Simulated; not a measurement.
# Ti2Se4, a composed functional: a self-consistent calculation at fixed positions

Program: an electronic-structure code (development build), plane waves with its own PAW datasets. The cell is a known structure type with other elements put in, at an estimated volume. It was generated, and needn't be a real material.

## Input

Lengths are in Å, energies in eV and positions fractional. Keys for the starting density, mixing and convergence are left out.

```yaml
crystal:
  lattice:
    - [3.405035, 0.0, 0.0]
    - [-1.702517, 2.948847, 0.0]
    - [0.0, 0.0, 12.405327]
  atoms:
    - { symbol: Ti, position: [0.0, 0.0, 0.25], spin: 1.0 }
    - { symbol: Ti, position: [0.0, 0.0, 0.75], spin: 1.0 }
    - { symbol: Se, position: [0.3333, 0.6667, 0.384] }
    - { symbol: Se, position: [0.6666, 0.3333, 0.884] }
    - { symbol: Se, position: [0.3333, 0.6667, 0.116] }
    - { symbol: Se, position: [0.6667, 0.3334, 0.616] }
kpoints:
  mp_grid: { grid: [4, 4, 1], shift: [0, 0, 0] }
magnetization:
  spin_polarized: true
scf:
  occupations: { method: fermi_dirac }
hamiltonian:
  pseudopotentials: { kind: paw }
  xc: { exchange: pbe, correlation: pbe, exx: { coeff: 0.145 } }
basis:
  ecutwfc: 420
```

## Result

The hybrid ran on the mesh above. Its free energy and density were then corrected to a 6×6×2 mesh, by adding the change that a PBE run showed between the two meshes.

- Free energy: -26884.4645 eV per cell, -4480.7441 eV per atom (its zero depends on the PAW datasets)
- Valence electrons: 88
- k-points at the start of the run: 7
- Spin: collinear
- Total spin moment of the cell: about 0.1 μB

Electrons near each atom are the smooth valence density's integral over a sphere (radii in Å: Ti 1.40, Se 1.40). The spheres may overlap, only waves up to 11 Å⁻¹ are summed, and the values aren't ionic charges. The spin moments are the program's own, from other spheres that don't overlap.

| Atom | Electrons | Spin moment, μB |
|---|---|---|
| Ti 1 | 10.99 | 0.03 |
| Ti 2 | 10.99 | 0.03 |
| Se 3 | 15.06 | 0.00 |
| Se 4 | 15.06 | 0.00 |
| Se 5 | 15.06 | 0.00 |
| Se 6 | 15.06 | 0.00 |

Long-wave Fourier components of the smooth valence density, as its integral over the cell times exp(-iG·r), in electrons:

| h k l | d, Å | Re | Im |
|---|---|---|---|
| 0 0 2 | 6.203 | -14.2 | 0.00 |
| 0 0 4 | 3.101 | -28.7 | 0.00 |
| 0 1 0 | 2.949 | -7.25 | 0.00 |
| 1 0 0 | 2.949 | -7.25 | 0.00 |
| 1 -1 0 | 2.949 | -7.26 | -0.01 |
| 0 1 1 | 2.869 | 24.5 | -0.01 |
| 0 1 -1 | 2.869 | -24.5 | 0.00 |
| 1 0 1 | 2.869 | -24.5 | -0.01 |
| 1 0 -1 | 2.869 | 24.5 | 0.00 |
| 1 -1 1 | 2.869 | 24.5 | 0.01 |
| 1 -1 -1 | 2.869 | -24.5 | -0.01 |
| 0 1 2 | 2.663 | -15.3 | 0.01 |
| 0 1 -2 | 2.663 | -15.3 | -0.01 |
| 1 0 2 | 2.663 | -15.3 | -0.01 |

This state isn't known to be the ground state.
